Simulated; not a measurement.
# Pd6Cd2, PBE +U: a self-consistent calculation at fixed positions

Program: an electronic-structure code (development build), plane waves with its own PAW datasets. The cell is a known structure type with other elements put in, at an estimated volume. It was generated, and needn't be a real material.

## Input

Lengths are in Å, energies in eV and positions fractional. Keys for the starting density, mixing and convergence are left out.

```yaml
crystal:
  lattice:
    - [0.0, 0.0, 6.169977]
    - [4.968065, -3.51797, 3.084989]
    - [4.968065, 3.51797, -3.084989]
  atoms:
    - { symbol: Pd, position: [0.5, 0.0, 0.5] }
    - { symbol: Pd, position: [0.0, 0.0, 0.5] }
    - { symbol: Pd, position: [0.5, 0.5, 0.0] }
    - { symbol: Pd, position: [0.0, 0.5, 0.0] }
    - { symbol: Cd, position: [0.5, 0.0, 0.0] }
    - { symbol: Pd, position: [0.5, 0.5, 0.5] }
    - { symbol: Pd, position: [0.0, 0.5, 0.5] }
    - { symbol: Cd, position: [0.0, 0.0, 0.0] }
kpoints:
  mp_grid: { grid: [4, 3, 3], shift: [0.0, 0.5, 0.5] }
magnetization:
  spin_polarized: false
scf:
  occupations: { method: fermi_dirac, width: 0.0412 }
  lower_state_search: "off"
hamiltonian:
  pseudopotentials: { kind: paw }
  xc: pbe
  hubbard:
    projectors: all-electron-ortho-atomic
    sites: [{ species: Cd, l: d, u_eff: 3.93 }]
basis:
  ecutwfc: 420
```

## Result

- Free energy: -58339.5829 eV per cell, -7292.4479 eV per atom (its zero depends on the PAW datasets)
- Energy extrapolated to zero smearing: -58339.5387 eV per cell
- Valence electrons: 148
- k-points at the start of the run: 14
- Spin: not polarised

Electrons near each atom are the smooth valence density's integral over a sphere (radii in Å: Pd 1.40, Cd 1.40). The spheres may overlap, only waves up to 11 Å⁻¹ are summed, and the values aren't ionic charges.

| Atom | Electrons |
|---|---|
| Pd 1 | 16.84 |
| Pd 2 | 16.84 |
| Pd 3 | 16.84 |
| Pd 4 | 16.84 |
| Cd 5 | 18.48 |
| Pd 6 | 16.81 |
| Pd 7 | 16.81 |
| Cd 8 | 18.48 |

Eigenvalues of the Hubbard occupation matrices (for one spin):

- Cd 5 4d: 1.00 1.00 1.00 1.00 1.00
- Cd 8 4d: 1.00 1.00 1.00 1.00 1.00

Long-wave Fourier components of the smooth valence density, as its integral over the cell times exp(-iG·r), in electrons:

| h k l | d, Å | Re | Im |
|---|---|---|---|
| 0 0 1 | 5.742 | 3.50 | 0.00 |
| 0 1 0 | 5.742 | 3.50 | 0.00 |
| 0 1 1 | 4.968 | 3.43 | 0.00 |
| 0 1 -1 | 3.518 | 3.48 | 0.00 |
| 2 1 -1 | 3.085 | 3.55 | 0.00 |
| 0 1 2 | 2.997 | 3.54 | 0.00 |
| 0 2 1 | 2.997 | 3.54 | 0.00 |
| 0 0 2 | 2.871 | 93.3 | 0.00 |
| 0 2 0 | 2.871 | 93.3 | 0.00 |
| 2 0 -1 | 2.718 | 3.60 | 0.00 |
| 2 1 0 | 2.718 | 3.60 | 0.00 |
| 2 1 -2 | 2.718 | 3.58 | 0.00 |
| 2 2 -1 | 2.718 | 3.58 | 0.00 |
| 2 0 -2 | 2.621 | 86.3 | 0.00 |

This state isn't known to be the ground state.
